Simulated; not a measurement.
# SmSi2Ru2, PBE: a self-consistent calculation at fixed positions

Program: an electronic-structure code (development build), plane waves with its own PAW datasets. The cell matches entry 1538169 of the Crystallography Open Database, at 0.962 times its volume per atom.

## Input

Lengths are in Å, energies in eV and positions fractional. Keys for the starting density, mixing and convergence are left out.

```yaml
crystal:
  lattice:
    - [-2.05855044, 2.05855044, 4.76763441]
    - [2.05855044, -2.05855044, 4.76763441]
    - [2.05855044, 2.05855044, -4.76763441]
  atoms:
    - { symbol: Sm, position: [0.0, 0.0, 0.0] }
    - { symbol: Si, position: [0.375, 0.375, 0.0] }
    - { symbol: Si, position: [0.625, 0.625, 0.0] }
    - { symbol: Ru, position: [0.75, 0.25, 0.5] }
    - { symbol: Ru, position: [0.25, 0.75, 0.5] }
kpoints:
  mp_grid: { grid: [5, 5, 6], shift: [0.5, 0.5, 0.0] }
magnetization:
  spin_polarized: false
scf:
  occupations: { method: cold, width: 0.0342 }
  lower_state_search: "off"
hamiltonian:
  pseudopotentials: { kind: paw }
  xc: pbe
basis:
  ecutwfc: 420
```

## Result

- Free energy: -21272.8572 eV per cell, -4254.5714 eV per atom (its zero depends on the PAW datasets)
- Energy extrapolated to zero smearing: -21272.8576 eV per cell
- Valence electrons: 56
- k-points at the start of the run: 48
- Spin: not polarised

Electrons near each atom are the smooth valence density's integral over a sphere (radii in Å: Sm 1.40, Si 1.40, Ru 1.40). The spheres may overlap, only waves up to 11 Å⁻¹ are summed, and the values aren't ionic charges.

| Atom | Electrons |
|---|---|
| Sm 1 | 13.75 |
| Si 2 | 4.06 |
| Si 3 | 4.06 |
| Ru 4 | 15.50 |
| Ru 5 | 15.50 |

Long-wave Fourier components of the smooth valence density, as its integral over the cell times exp(-iG·r), in electrons:

| h k l | d, Å | Re | Im |
|---|---|---|---|
| 1 1 -1 | 4.768 | -13.9 | 0.00 |
| 0 1 0 | 3.780 | 7.96 | 0.00 |
| 0 1 -1 | 3.780 | 7.96 | 0.00 |
| 1 0 0 | 3.780 | 7.96 | 0.00 |
| 1 0 -1 | 3.780 | 7.96 | 0.00 |
| 0 0 1 | 2.911 | -8.45 | 0.00 |
| 1 -1 0 | 2.911 | -8.45 | 0.00 |
| 1 2 -2 | 2.516 | 7.92 | 0.00 |
| 1 2 -1 | 2.516 | 7.92 | 0.00 |
| 2 1 -2 | 2.516 | 7.92 | 0.00 |
| 2 1 -1 | 2.516 | 7.92 | 0.00 |
| 0 2 -1 | 2.485 | 22.7 | 0.00 |
| 1 1 0 | 2.485 | 22.7 | 0.00 |
| 1 1 -2 | 2.485 | 22.7 | 0.00 |

This state isn't known to be the ground state.
